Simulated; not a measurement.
# YbPb3, r2SCAN +U with spin-orbit coupling: a self-consistent calculation at fixed positions

Program: an electronic-structure code (development build), plane waves with its own PAW datasets. The cell is a known structure type with other elements put in, at an estimated volume. It was generated, and needn't be a real material.

## Input

Lengths are in Å, energies in eV and positions fractional. Keys for the starting density, mixing and convergence are left out.

```yaml
crystal:
  lattice:
    - [4.71504, 0.0, 0.0]
    - [0.0, 4.71504, 0.0]
    - [0.0, 0.0, 4.71504]
  atoms:
    - { symbol: Yb, position: [0.0, 0.0, 0.0] }
    - { symbol: Pb, position: [0.0, 0.5, 0.5] }
    - { symbol: Pb, position: [0.5, 0.0, 0.5] }
    - { symbol: Pb, position: [0.5, 0.5, 0.0] }
kpoints:
  mp_grid: { grid: [4, 4, 4], shift: [0.5, 0.5, 0.5] }
magnetization:
  noncollinear: true
  spin_orbit: true
scf:
  occupations: { method: gaussian, width: 0.0135 }
hamiltonian:
  pseudopotentials: { kind: paw_fr }
  xc: r2scan
  hubbard:
    projectors: all-electron-ortho-atomic
    sites: [{ species: Yb, l: f, u: 2.6, j: 0.43 }]
basis:
  ecutwfc: 500
```

## Result

- Free energy: -49445.7184 eV per cell, -12361.4296 eV per atom (its zero depends on the PAW datasets)
- Energy extrapolated to zero smearing: -49445.7184 eV per cell
- Valence electrons: 66
- k-points at the start of the run: 4
- Spin: spinor wavefunctions, with every site's spin moment under 0.01 μB

Electrons near each atom are the smooth valence density's integral over a sphere (radii in Å: Yb 1.40, Pb 1.40). The spheres may overlap, only waves up to 11 Å⁻¹ are summed, and the values aren't ionic charges.

| Atom | Electrons |
|---|---|
| Yb 1 | 22.07 |
| Pb 2 | 12.16 |
| Pb 3 | 12.16 |
| Pb 4 | 12.16 |

Eigenvalues of the Hubbard occupation matrices (spin and orbital together):

- Yb 1 4f: 0.98 0.98 0.98 0.98 0.98 0.98 0.99 0.99 1.00 1.00 1.00 1.00 1.00 1.00

Long-wave Fourier components of the smooth valence density, as its integral over the cell times exp(-iG·r), in electrons:

| h k l | d, Å | Re | Im |
|---|---|---|---|
| 0 0 1 | 4.715 | 9.48 | 0.00 |
| 0 1 0 | 4.715 | 9.48 | 0.00 |
| 1 0 0 | 4.715 | 9.48 | 0.00 |
| 0 1 1 | 3.334 | 9.04 | 0.00 |
| 0 1 -1 | 3.334 | 9.04 | 0.00 |
| 1 0 1 | 3.334 | 9.04 | 0.00 |
| 1 0 -1 | 3.334 | 9.04 | 0.00 |
| 1 1 0 | 3.334 | 9.04 | 0.00 |
| 1 -1 0 | 3.334 | 9.04 | 0.00 |
| 1 1 1 | 2.722 | 35.7 | 0.00 |
| 1 1 -1 | 2.722 | 35.7 | 0.00 |
| 1 -1 1 | 2.722 | 35.7 | 0.00 |
| 1 -1 -1 | 2.722 | 35.7 | 0.00 |
| 0 0 2 | 2.357 | 30.5 | 0.00 |

This state isn't known to be the ground state.
